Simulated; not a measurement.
# Se5In2Cd2, HSE06: a self-consistent calculation at fixed positions

Program: an electronic-structure code (development build), plane waves with its own PAW datasets. The cell is a known structure type with other elements put in, then strained and with its atoms displaced. It was generated, and needn't be a real material.

## Input

Lengths are in Å, energies in eV and positions fractional. Keys for the starting density, mixing and convergence are left out.

```yaml
crystal:
  lattice:
    - [4.103518, -0.000767, -0.000901]
    - [-2.052423, 3.551338, 0.001626]
    - [-2.05559, 1.189473, 16.428769]
  atoms:
    - { symbol: Se, position: [0.589088, 0.346375, 0.849474] }
    - { symbol: Se, position: [0.414764, 0.490302, 0.409856] }
    - { symbol: Se, position: [0.745929, 0.241179, 0.222103] }
    - { symbol: Se, position: [0.037803, 0.004694, 0.014507] }
    - { symbol: Se, position: [0.853813, 0.12941, 0.593542] }
    - { symbol: In, position: [0.145278, 0.905159, 0.302723] }
    - { symbol: In, position: [0.851164, 0.982284, 0.768423] }
    - { symbol: Cd, position: [0.78433, 0.367232, 0.074291] }
    - { symbol: Cd, position: [0.433444, 0.448979, 0.562028] }
kpoints:
  mp_grid: { grid: [3, 3, 1], shift: [0, 0, 0] }
magnetization:
  spin_polarized: false
scf:
  occupations: { method: fermi_dirac }
hamiltonian:
  pseudopotentials: { kind: paw }
  xc: hse06
basis:
  ecutwfc: 420
```

## Result

The hybrid ran on the mesh above. Its free energy and density were then corrected to a 5×5×2 mesh, by adding the change that a PBE run showed between the two meshes.

- Free energy: -55075.1699 eV per cell, -6119.4633 eV per atom (its zero depends on the PAW datasets)
- Valence electrons: 146
- k-points at the start of the run: 5
- Spin: not polarised

Electrons near each atom are the smooth valence density's integral over a sphere (radii in Å: Se 1.40, In 1.40, Cd 1.40). The spheres may overlap, only waves up to 11 Å⁻¹ are summed, and the values aren't ionic charges.

| Atom | Electrons |
|---|---|
| Se 1 | 14.89 |
| Se 2 | 15.04 |
| Se 3 | 15.14 |
| Se 4 | 15.14 |
| Se 5 | 15.42 |
| In 6 | 11.26 |
| In 7 | 11.31 |
| Cd 8 | 18.95 |
| Cd 9 | 19.19 |

Long-wave Fourier components of the smooth valence density, as its integral over the cell times exp(-iG·r), in electrons:

| h k l | d, Å | Re | Im |
|---|---|---|---|
| 0 0 1 | 16.428 | -1.99 | -4.73 |
| 0 0 2 | 8.214 | 12.0 | -12.0 |
| 0 0 3 | 5.476 | -0.81 | 6.87 |
| 0 0 4 | 4.107 | 0.46 | -47.4 |
| 1 -1 -1 | 3.545 | -10.1 | -49.4 |
| 1 0 0 | 3.543 | -1.79 | 27.6 |
| 0 1 0 | 3.542 | -6.33 | -41.6 |
| 1 -1 0 | 3.517 | 17.3 | -4.85 |
| 1 0 -1 | 3.516 | 29.0 | 27.4 |
| 0 1 1 | 3.515 | 15.2 | -2.58 |
| 1 -1 -2 | 3.415 | 7.38 | -10.2 |
| 1 0 1 | 3.413 | 15.8 | 15.4 |
| 0 1 -1 | 3.412 | 12.9 | -11.5 |
| 1 -1 1 | 3.342 | -32.8 | -7.12 |

This state isn't known to be the ground state.
